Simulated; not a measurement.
# F16H12K4N, r2SCAN: a self-consistent calculation at fixed positions

Program: an electronic-structure code (development build), plane waves with its own PAW datasets. The cell is a crystal's, with a point defect. It was generated, and needn't be a real material.

## Input

Lengths are in Å, energies in eV and positions fractional. Keys for the starting density, mixing and convergence are left out.

```yaml
crystal:
  lattice:
    - [7.353792, 4.231503, 7.763147]
    - [-3.697241, 2.213531, 3.847393]
    - [0.074507, -4.309057, 3.85343]
  atoms:
    - { symbol: F, position: [0.28582, 0.923638, 0.258867] }
    - { symbol: F, position: [0.789612, 0.935604, 0.258942] }
    - { symbol: F, position: [0.128215, 0.573422, 0.935331] }
    - { symbol: F, position: [0.624343, 0.573855, 0.925399] }
    - { symbol: F, position: [0.461645, 0.241811, 0.56715] }
    - { symbol: F, position: [0.963483, 0.250103, 0.580397] }
    - { symbol: F, position: [0.215224, 0.074183, 0.754171] }
    - { symbol: F, position: [0.714273, 0.07806, 0.758436] }
    - { symbol: F, position: [0.378214, 0.424277, 0.076859] }
    - { symbol: F, position: [0.876551, 0.426608, 0.072052] }
    - { symbol: F, position: [0.041312, 0.756996, 0.428229] }
    - { symbol: F, position: [0.540181, 0.749328, 0.426323] }
    - { symbol: H, position: [0.22565, 0.042615, 0.241917] }
    - { symbol: H, position: [0.730822, 0.055084, 0.241084] }
    - { symbol: H, position: [0.124344, 0.447019, 0.044189] }
    - { symbol: H, position: [0.6237, 0.439922, 0.04876] }
    - { symbol: H, position: [0.021034, 0.261697, 0.454037] }
    - { symbol: H, position: [0.516118, 0.252384, 0.458427] }
    - { symbol: H, position: [0.273253, 0.949875, 0.752089] }
    - { symbol: H, position: [0.7722, 0.94077, 0.76101] }
    - { symbol: H, position: [0.373966, 0.552819, 0.943544] }
    - { symbol: H, position: [0.872997, 0.543252, 0.955133] }
    - { symbol: H, position: [0.477159, 0.755768, 0.551535] }
    - { symbol: H, position: [0.978434, 0.745143, 0.541811] }
    - { symbol: F, position: [0.127869, 0.247602, 0.248651] }
    - { symbol: F, position: [0.627212, 0.250037, 0.251122] }
    - { symbol: F, position: [0.378764, 0.755766, 0.743912] }
    - { symbol: F, position: [0.874522, 0.734077, 0.75625] }
    - { symbol: K, position: [0.011078, 0.007502, 0.000216] }
    - { symbol: K, position: [0.499943, 0.988471, 0.001567] }
    - { symbol: K, position: [0.245648, 0.507785, 0.502132] }
    - { symbol: K, position: [0.752374, 0.502871, 0.506118] }
    - { symbol: "N", position: [0.996287, 0.534606, 0.608838] }
kpoints:
  mp_grid: { grid: [2, 3, 3], shift: [0.5, 0.0, 0.0] }
magnetization:
  spin_polarized: false
scf:
  occupations: { method: methfessel_paxton, width: 0.0162 }
  lower_state_search: "off"
hamiltonian:
  pseudopotentials: { kind: paw }
  xc: r2scan
basis:
  ecutwfc: 500
```

## Result

- Free energy: -19707.7238 eV per cell, -597.2038 eV per atom (its zero depends on the PAW datasets)
- Energy extrapolated to zero smearing: -19707.7228 eV per cell
- Valence electrons: 165
- k-points at the start of the run: 9
- Spin: not polarised

Electrons near each atom are the smooth valence density's integral over a sphere (radii in Å: F 0.96, H 0.66, K 1.40, N 1.02). The spheres may overlap, only waves up to 11 Å⁻¹ are summed, and the values aren't ionic charges.

| Atom | Electrons |
|---|---|
| F 1 | 6.91 |
| F 2 | 6.91 |
| F 3 | 6.91 |
| F 4 | 6.85 |
| F 5 | 6.97 |
| F 6 | 6.92 |
| F 7 | 6.91 |
| F 8 | 6.87 |
| F 9 | 6.83 |
| F 10 | 6.92 |
| F 11 | 6.95 |
| F 12 | 6.88 |
| H 13 | 1.33 |
| H 14 | 1.36 |
| H 15 | 1.31 |
| H 16 | 1.04 |
| H 17 | 1.30 |
| H 18 | 1.71 |
| H 19 | 1.34 |
| H 20 | 1.14 |
| H 21 | 0.98 |
| H 22 | 1.37 |
| H 23 | 1.21 |
| H 24 | 1.48 |
| F 25 | 6.77 |
| F 26 | 6.77 |
| F 27 | 6.77 |
| F 28 | 6.78 |
| K 29 | 7.84 |
| K 30 | 7.84 |
| K 31 | 7.85 |
| K 32 | 7.84 |
| N 33 | 4.74 |

Long-wave Fourier components of the smooth valence density, as its integral over the cell times exp(-iG·r), in electrons:

| h k l | d, Å | Re | Im |
|---|---|---|---|
| 1 0 0 | 11.162 | 4.95 | -0.62 |
| 0 0 1 | 5.641 | -3.38 | 2.84 |
| 0 1 0 | 5.639 | -4.26 | 0.99 |
| 2 0 0 | 5.581 | 3.92 | -1.11 |
| 1 0 1 | 5.397 | -3.70 | 2.87 |
| 1 1 0 | 5.388 | -4.52 | -1.43 |
| 1 -1 0 | 4.741 | -5.52 | -1.21 |
| 1 0 -1 | 4.737 | -2.23 | -2.79 |
| 1 1 1 | 4.337 | 4.41 | -5.23 |
| 2 0 1 | 4.332 | -9.22 | 1.38 |
| 2 1 0 | 4.323 | -9.30 | 0.25 |
| 0 1 1 | 4.253 | -4.28 | -4.88 |
| 2 1 1 | 3.861 | 1.79 | -3.04 |
| 0 1 -1 | 3.767 | 14.6 | 1.71 |

This state isn't known to be the ground state.
